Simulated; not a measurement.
# Au2S6Cs2, a composed functional: a self-consistent calculation at fixed positions

Program: an electronic-structure code (development build), plane waves with its own PAW datasets. The cell is a known structure type with other elements put in, at an estimated volume. It was generated, and needn't be a real material.

## Input

Lengths are in Å, energies in eV and positions fractional. Keys for the starting density, mixing and convergence are left out.

```yaml
crystal:
  lattice:
    - [0.0, 7.127217, 0.0]
    - [7.127217, 0.0, 0.0]
    - [3.563608, 3.563608, -5.201733]
  atoms:
    - { symbol: Au, position: [0.0, 0.0, 0.0] }
    - { symbol: Au, position: [0.5, 0.5, 0.0] }
    - { symbol: S, position: [0.2258, 0.2258, 0.0] }
    - { symbol: S, position: [0.2258, 0.7742, 0.0] }
    - { symbol: S, position: [0.7742, 0.7742, 0.0] }
    - { symbol: S, position: [0.7742, 0.2258, 0.0] }
    - { symbol: S, position: [0.7139, 0.7139, 0.5722] }
    - { symbol: S, position: [0.2861, 0.2861, 0.4278] }
    - { symbol: Cs, position: [0.75, 0.25, 0.5] }
    - { symbol: Cs, position: [0.25, 0.75, 0.5] }
kpoints:
  mp_grid: { grid: [3, 3, 4], shift: [0.0, 0.0, 0.0] }
magnetization:
  spin_polarized: false
scf:
  occupations: { method: tetrahedron }
  lower_state_search: "off"
hamiltonian:
  pseudopotentials: { kind: paw }
  xc: { exchange: rpw86, correlation: pbe }
basis:
  ecutwfc: 420
```

## Result

- Free energy: -43405.9706 eV per cell, -4340.5971 eV per atom (its zero depends on the PAW datasets)
- Valence electrons: 92
- k-points at the start of the run: 14
- Spin: not polarised

Electrons near each atom are the smooth valence density's integral over a sphere (radii in Å: Au 1.40, S 1.32, Cs 1.40). The spheres may overlap, only waves up to 11 Å⁻¹ are summed, and the values aren't ionic charges.

| Atom | Electrons |
|---|---|
| Au 1 | 18.22 |
| Au 2 | 17.99 |
| S 3 | 5.21 |
| S 4 | 5.21 |
| S 5 | 5.21 |
| S 6 | 5.21 |
| S 7 | 5.25 |
| S 8 | 5.25 |
| Cs 9 | 6.68 |
| Cs 10 | 6.68 |

Long-wave Fourier components of the smooth valence density, as its integral over the cell times exp(-iG·r), in electrons:

| h k l | d, Å | Re | Im |
|---|---|---|---|
| 0 1 0 | 5.880 | 0.75 | 0.00 |
| 1 0 0 | 5.880 | 0.75 | 0.00 |
| 0 1 1 | 5.880 | 0.75 | 0.00 |
| 1 0 1 | 5.880 | 0.75 | 0.00 |
| 0 0 1 | 5.202 | 29.6 | 0.00 |
| 1 1 1 | 5.040 | 29.0 | 0.00 |
| 1 -1 0 | 5.040 | 28.9 | 0.00 |
| 1 1 0 | 3.619 | 29.0 | 0.00 |
| 1 -1 1 | 3.619 | 29.0 | 0.00 |
| 1 -1 -1 | 3.619 | 29.0 | 0.00 |
| 1 1 2 | 3.619 | 29.0 | 0.00 |
| 0 2 1 | 3.564 | 28.3 | 0.00 |
| 2 0 1 | 3.564 | 28.3 | 0.00 |
| 0 1 2 | 3.118 | 5.15 | 0.00 |

This state isn't known to be the ground state.
